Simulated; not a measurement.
# Sb2Pd2, PBE: a self-consistent calculation at fixed positions

Program: an electronic-structure code (development build), plane waves with its own PAW datasets. The cell is strained, with displaced atoms. It was generated, and needn't be a real material.

## Input

Lengths are in Å, energies in eV and positions fractional. Keys for the starting density, mixing and convergence are left out.

```yaml
crystal:
  lattice:
    - [2.006618, 3.542867, -0.007979]
    - [-2.001752, 3.540058, -0.065467]
    - [0.078869, -0.058176, 5.537875]
  atoms:
    - { symbol: Sb, position: [0.312349, 0.364323, 0.219044] }
    - { symbol: Sb, position: [0.649092, 0.675382, 0.74037] }
    - { symbol: Pd, position: [0.973562, 0.005208, 0.970658], spin: 1, spin_axis: [0.76929, 0.42243, 0.47932] }
    - { symbol: Pd, position: [0.040256, 0.972114, 0.482085], spin: 1, spin_axis: [0.43739, -0.18051, 0.88097] }
kpoints:
  mp_grid: { grid: [5, 5, 3], shift: [0.5, 0.5, 0.5] }
magnetization:
  noncollinear: true
  spin_orbit: false
scf:
  occupations: { method: fermi_dirac, width: 0.0633 }
hamiltonian:
  pseudopotentials: { kind: paw }
  xc: pbe
basis:
  ecutwfc: 420
```

## Result

- Free energy: -26915.9509 eV per cell, -6728.9877 eV per atom (its zero depends on the PAW datasets)
- Energy extrapolated to zero smearing: -26915.9365 eV per cell
- Valence electrons: 66
- k-points at the start of the run: 38
- Spin: spinor wavefunctions, with every site's spin moment under 0.01 μB

Electrons near each atom are the smooth valence density's integral over a sphere (radii in Å: Sb 1.40, Pd 1.40). The spheres may overlap, only waves up to 11 Å⁻¹ are summed, and the values aren't ionic charges.

| Atom | Electrons |
|---|---|
| Sb 1 | 13.19 |
| Sb 2 | 13.22 |
| Pd 3 | 17.60 |
| Pd 4 | 17.52 |

Long-wave Fourier components of the smooth valence density, as its integral over the cell times exp(-iG·r), in electrons:

| h k l | d, Å | Re | Im |
|---|---|---|---|
| 0 0 1 | 5.535 | 1.48 | 1.33 |
| 1 1 0 | 3.541 | 17.0 | 0.76 |
| 1 0 0 | 3.490 | 15.6 | -2.30 |
| 0 1 0 | 3.485 | 14.7 | 3.23 |
| 1 1 -1 | 3.011 | -16.0 | 3.76 |
| 0 1 -1 | 2.997 | 13.2 | -6.73 |
| 1 0 1 | 2.972 | -15.9 | 1.74 |
| 1 1 1 | 2.955 | 14.3 | 5.07 |
| 1 0 -1 | 2.933 | 15.3 | 3.82 |
| 0 1 1 | 2.903 | -14.5 | -1.57 |
| 0 0 2 | 2.768 | 4.99 | 2.25 |
| 0 1 -2 | 2.205 | 24.4 | -6.94 |
| 1 1 -2 | 2.203 | 20.4 | -5.56 |
| 1 0 2 | 2.184 | 20.0 | 5.78 |

This state isn't known to be the ground state.
